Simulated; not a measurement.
# Cd2Au2S3Cs2, r2SCAN: a self-consistent calculation at fixed positions

Program: an electronic-structure code (development build), plane waves with its own PAW datasets. The cell is a crystal's, with a point defect. It was generated, and needn't be a real material.

## Input

Lengths are in Å, energies in eV and positions fractional. Keys for the starting density, mixing and convergence are left out.

```yaml
crystal:
  lattice:
    - [6.725728, -0.101697, -0.038136]
    - [3.471423, -7.174652, 0.09198]
    - [0.03497, 0.095394, -6.102922]
  atoms:
    - { symbol: Cd, position: [0.76907, 0.98328, 0.491662] }
    - { symbol: Cd, position: [0.250458, 0.985152, 0.532917] }
    - { symbol: Au, position: [0.5149, 0.976127, 0.019568] }
    - { symbol: Au, position: [0.009052, 0.997921, 0.980031] }
    - { symbol: S, position: [0.866808, 0.235855, 0.741101] }
    - { symbol: S, position: [0.395372, 0.211623, 0.324021] }
    - { symbol: S, position: [0.12077, 0.790578, 0.309767] }
    - { symbol: Cs, position: [0.240172, 0.511621, 0.766614] }
    - { symbol: Cs, position: [0.734265, 0.504184, 0.254934] }
kpoints:
  mp_grid: { grid: [3, 3, 3], shift: [0.5, 0.5, 0.0] }
magnetization:
  spin_polarized: false
scf:
  occupations: { method: fermi_dirac }
  lower_state_search: "off"
hamiltonian:
  pseudopotentials: { kind: paw }
  xc: r2scan
total_charge: -1
basis:
  ecutwfc: 500
```

## Result

- Free energy: -56949.7134 eV per cell, -6327.7459 eV per atom (its zero depends on the PAW datasets)
- Energy extrapolated to zero smearing: -56949.6639 eV per cell
- Valence electrons: 115
- k-points at the start of the run: 14
- Spin: not polarised

Electrons near each atom are the smooth valence density's integral over a sphere (radii in Å: Cd 1.40, Au 1.40, S 1.32, Cs 1.40). The spheres may overlap, only waves up to 11 Å⁻¹ are summed, and the values aren't ionic charges.

| Atom | Electrons |
|---|---|
| Cd 1 | 18.72 |
| Cd 2 | 18.68 |
| Au 3 | 17.77 |
| Au 4 | 17.91 |
| S 5 | 5.42 |
| S 6 | 5.33 |
| S 7 | 5.40 |
| Cs 8 | 6.70 |
| Cs 9 | 6.70 |

Long-wave Fourier components of the smooth valence density, as its integral over the cell times exp(-iG·r), in electrons:

| h k l | d, Å | Re | Im |
|---|---|---|---|
| 0 1 0 | 7.119 | 60.1 | 1.93 |
| 1 1 0 | 6.152 | 6.59 | 1.16 |
| 0 0 1 | 6.100 | -5.83 | -1.25 |
| 1 0 0 | 6.009 | 4.66 | -2.29 |
| 0 1 -1 | 4.706 | -7.68 | -1.23 |
| 0 1 1 | 4.562 | 0.60 | 1.13 |
| 1 1 -1 | 4.337 | -2.74 | -9.62 |
| 1 0 1 | 4.333 | 4.78 | 8.99 |
| 1 1 1 | 4.327 | -0.74 | 3.50 |
| 1 0 -1 | 4.230 | -7.92 | -5.40 |
| 1 2 0 | 3.934 | -0.49 | 0.54 |
| 1 -1 0 | 3.822 | -0.59 | -1.68 |
| 0 2 0 | 3.559 | 53.6 | 9.17 |
| 2 1 0 | 3.361 | 13.7 | -0.36 |

This state isn't known to be the ground state.
